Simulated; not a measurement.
# Cu2S8K4Nb2, a composed functional: a self-consistent calculation at fixed positions

Program: an electronic-structure code (development build), plane waves with its own PAW datasets. The cell is strained, with displaced atoms. It was generated, and needn't be a real material.

## Input

Lengths are in Å, energies in eV and positions fractional. Keys for the starting density, mixing and convergence are left out.

```yaml
crystal:
  lattice:
    - [-5.310053, -0.213414, -0.035752]
    - [2.729047, -0.150665, 11.577338]
    - [2.905927, 6.698576, -0.128272]
  atoms:
    - { symbol: Cu, position: [0.62553, 0.250687, 0.239673] }
    - { symbol: Cu, position: [0.392335, 0.743581, 0.759127] }
    - { symbol: S, position: [0.312373, 0.373667, 0.038123] }
    - { symbol: S, position: [0.034731, 0.364534, 0.416019] }
    - { symbol: S, position: [0.380585, 0.128587, 0.443395] }
    - { symbol: S, position: [0.736781, 0.134355, 0.067244] }
    - { symbol: S, position: [0.670421, 0.645367, 0.935619] }
    - { symbol: S, position: [0.960499, 0.642756, 0.535787] }
    - { symbol: S, position: [0.624829, 0.875124, 0.551646] }
    - { symbol: S, position: [0.257892, 0.869627, 0.957644] }
    - { symbol: K, position: [0.287059, 0.606052, 0.241389] }
    - { symbol: K, position: [0.958861, 0.899892, 0.237044] }
    - { symbol: K, position: [0.70153, 0.393354, 0.764349] }
    - { symbol: K, position: [0.04746, 0.108029, 0.74496] }
    - { symbol: Nb, position: [0.114836, 0.242891, 0.263042] }
    - { symbol: Nb, position: [0.870074, 0.755468, 0.740776] }
kpoints:
  mp_grid: { grid: [4, 2, 3], shift: [0.0, 0.0, 0.5] }
magnetization:
  spin_polarized: false
scf:
  occupations: { method: fermi_dirac }
  lower_state_search: "off"
hamiltonian:
  pseudopotentials: { kind: paw }
  xc:
    exchange: { pbe: { weight: 1.0, kappa: 1.054, mu: 0.2319 } }
    correlation: lyp
basis:
  ecutwfc: 420
```

## Result

- Free energy: -35841.7640 eV per cell, -2240.1103 eV per atom (its zero depends on the PAW datasets)
- Energy extrapolated to zero smearing: -35841.7640 eV per cell
- Valence electrons: 148
- k-points at the start of the run: 14
- Spin: not polarised

Electrons near each atom are the smooth valence density's integral over a sphere (radii in Å: Cu 1.40, S 1.32, K 1.40, Nb 1.40). The spheres may overlap, only waves up to 11 Å⁻¹ are summed, and the values aren't ionic charges.

| Atom | Electrons |
|---|---|
| Cu 1 | 18.93 |
| Cu 2 | 19.01 |
| S 3 | 5.31 |
| S 4 | 5.72 |
| S 5 | 5.56 |
| S 6 | 5.73 |
| S 7 | 5.63 |
| S 8 | 5.45 |
| S 9 | 5.53 |
| S 10 | 5.52 |
| K 11 | 7.82 |
| K 12 | 7.84 |
| K 13 | 7.82 |
| K 14 | 7.82 |
| Nb 15 | 12.24 |
| Nb 16 | 11.96 |

Long-wave Fourier components of the smooth valence density, as the integral over the cell of the density times exp(-iG·r), in electrons:

| h k l | d, Å | Re | Im |
|---|---|---|---|
| 0 1 0 | 11.550 | 1.11 | 0.08 |
| 0 0 1 | 6.571 | 2.38 | -1.53 |
| 0 1 -1 | 5.826 | 46.6 | 1.04 |
| 0 2 0 | 5.775 | -52.9 | -1.31 |
| 0 1 1 | 5.604 | -48.7 | -0.67 |
| 1 0 -1 | 4.939 | -5.82 | 3.55 |
| 1 -1 -1 | 4.934 | 4.98 | -4.42 |
| 1 -1 0 | 4.714 | -2.96 | 2.72 |
| 1 0 0 | 4.657 | -3.90 | 1.64 |
| 0 2 -1 | 4.439 | -0.51 | 2.70 |
| 0 2 1 | 4.244 | -0.74 | 1.14 |
| 1 1 -1 | 4.229 | -11.7 | 1.73 |
| 1 -2 -1 | 4.220 | 14.8 | -4.83 |
| 1 -2 0 | 4.121 | 18.8 | -3.86 |

This state isn't known to be the ground state.
